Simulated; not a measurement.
# BaAg2S2, PBE: a self-consistent calculation at fixed positions

Program: an electronic-structure code (development build), plane waves with its own PAW datasets. The cell is strained, with displaced atoms. It was generated, and needn't be a real material.

## Input

Lengths are in Å, energies in eV and positions fractional. Keys for the starting density, mixing and convergence are left out.

```yaml
crystal:
  lattice:
    - [4.290375, 0.01276, -0.143046]
    - [-2.134137, 3.843597, 0.014458]
    - [-0.234627, -0.10808, 7.027248]
  atoms:
    - { symbol: Ba, position: [0.989303, 0.981237, 0.008304] }
    - { symbol: Ag, position: [0.340717, 0.684388, 0.629074] }
    - { symbol: Ag, position: [0.660848, 0.336201, 0.383448] }
    - { symbol: S, position: [0.330229, 0.678348, 0.262745] }
    - { symbol: S, position: [0.685751, 0.365534, 0.746871] }
kpoints:
  mp_grid: { grid: [5, 5, 3], shift: [0.5, 0.5, 0.0] }
magnetization:
  spin_polarized: false
scf:
  occupations: { method: fermi_dirac }
  lower_state_search: "off"
hamiltonian:
  pseudopotentials: { kind: paw }
  xc: pbe
basis:
  ecutwfc: 420
```

## Result

- Free energy: -22939.0294 eV per cell, -4587.8059 eV per atom (its zero depends on the PAW datasets)
- Energy extrapolated to zero smearing: -22939.0294 eV per cell
- Valence electrons: 60
- k-points at the start of the run: 38
- Spin: not polarised

Electrons near each atom are the smooth valence density's integral over a sphere (radii in Å: Ba 1.40, Ag 1.40, S 1.32). The spheres may overlap, only waves up to 11 Å⁻¹ are summed, and the values aren't ionic charges.

| Atom | Electrons |
|---|---|
| Ba 1 | 7.42 |
| Ag 2 | 18.04 |
| Ag 3 | 18.04 |
| S 4 | 5.37 |
| S 5 | 5.37 |

Long-wave Fourier components of the smooth valence density, as the integral over the cell of the density times exp(-iG·r), in electrons:

| h k l | d, Å | Re | Im |
|---|---|---|---|
| 0 0 1 | 7.013 | -17.6 | 0.59 |
| 0 1 0 | 3.849 | -12.6 | 2.04 |
| 1 0 0 | 3.750 | -13.8 | 0.56 |
| 1 -1 0 | 3.736 | -13.4 | -1.43 |
| 0 0 2 | 3.507 | -1.53 | -0.12 |
| 0 1 -1 | 3.417 | 25.0 | 0.63 |
| 1 0 -1 | 3.412 | 4.53 | 0.20 |
| 1 -1 -1 | 3.358 | 25.0 | 1.97 |
| 0 1 1 | 3.332 | 1.50 | 0.20 |
| 1 -1 1 | 3.239 | 2.74 | -0.22 |
| 1 0 1 | 3.211 | 24.4 | -0.66 |
| 1 0 -2 | 2.660 | 23.3 | 1.88 |
| 0 1 -2 | 2.631 | -15.5 | 0.08 |
| 1 -1 -2 | 2.614 | -14.8 | -2.26 |

This state isn't known to be the ground state.
